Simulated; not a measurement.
# Al2CeSe4, PBE: a self-consistent calculation at fixed positions

Program: an electronic-structure code (development build), plane waves with its own PAW datasets. The cell is a known structure type with other elements put in, then strained and with its atoms displaced. It was generated, and needn't be a real material.

## Input

Lengths are in Å, energies in eV and positions fractional. Keys for the starting density, mixing and convergence are left out.

```yaml
crystal:
  lattice:
    - [0.126605, 5.748298, -0.073376]
    - [5.667096, 0.126605, 0.00565]
    - [2.891534, 3.006483, -5.328519]
  atoms:
    - { symbol: Al, position: [0.714777, 0.243749, 0.519233] }
    - { symbol: Ce, position: [0.996351, 0.002491, 0.998839] }
    - { symbol: Se, position: [0.404317, 0.386356, 0.724588] }
    - { symbol: Se, position: [0.58186, 0.135827, 0.263134] }
    - { symbol: Se, position: [0.856356, 0.876274, 0.735334] }
    - { symbol: Se, position: [0.132136, 0.586443, 0.286612] }
    - { symbol: Al, position: [0.491506, 0.519406, 0.991277] }
kpoints:
  mp_grid: { grid: [4, 4, 4], shift: [0.0, 0.0, 0.5] }
magnetization:
  spin_polarized: false
scf:
  occupations: { method: fermi_dirac }
  lower_state_search: "off"
hamiltonian:
  pseudopotentials: { kind: paw }
  xc: pbe
basis:
  ecutwfc: 420
```

## Result

- Free energy: -29530.8126 eV per cell, -4218.6875 eV per atom (its zero depends on the PAW datasets)
- Energy extrapolated to zero smearing: -29530.6262 eV per cell
- Valence electrons: 82
- k-points at the start of the run: 32
- Spin: not polarised

Electrons near each atom are the smooth valence density's integral over a sphere (radii in Å: Al 1.40, Ce 1.40, Se 1.40). The spheres may overlap, only waves up to 11 Å⁻¹ are summed, and the values aren't ionic charges.

| Atom | Electrons |
|---|---|
| Al 1 | 2.61 |
| Ce 2 | 9.70 |
| Se 3 | 15.45 |
| Se 4 | 15.28 |
| Se 5 | 15.33 |
| Se 6 | 15.27 |
| Al 7 | 2.41 |

Long-wave Fourier components of the smooth valence density, as its integral over the cell times exp(-iG·r), in electrons:

| h k l | d, Å | Re | Im |
|---|---|---|---|
| 0 0 1 | 5.293 | 0.66 | 0.55 |
| 1 0 1 | 5.103 | 0.49 | 0.70 |
| 0 1 0 | 4.999 | 3.41 | -4.11 |
| 1 0 0 | 4.994 | 0.72 | 1.23 |
| 0 1 1 | 4.987 | 5.34 | 3.36 |
| 1 1 1 | 4.125 | 7.22 | -0.31 |
| 1 -1 0 | 3.946 | 7.68 | -0.23 |
| 1 1 2 | 3.280 | 8.24 | -45.2 |
| 1 1 0 | 3.228 | 3.55 | 45.1 |
| 1 -1 1 | 3.194 | 6.06 | 43.9 |
| 1 -1 -1 | 3.134 | 7.28 | -43.2 |
| 1 0 2 | 3.042 | 11.4 | 3.25 |
| 0 1 -1 | 2.999 | 9.57 | -1.40 |
| 0 1 2 | 2.991 | 3.57 | 0.22 |

This state isn't known to be the ground state.
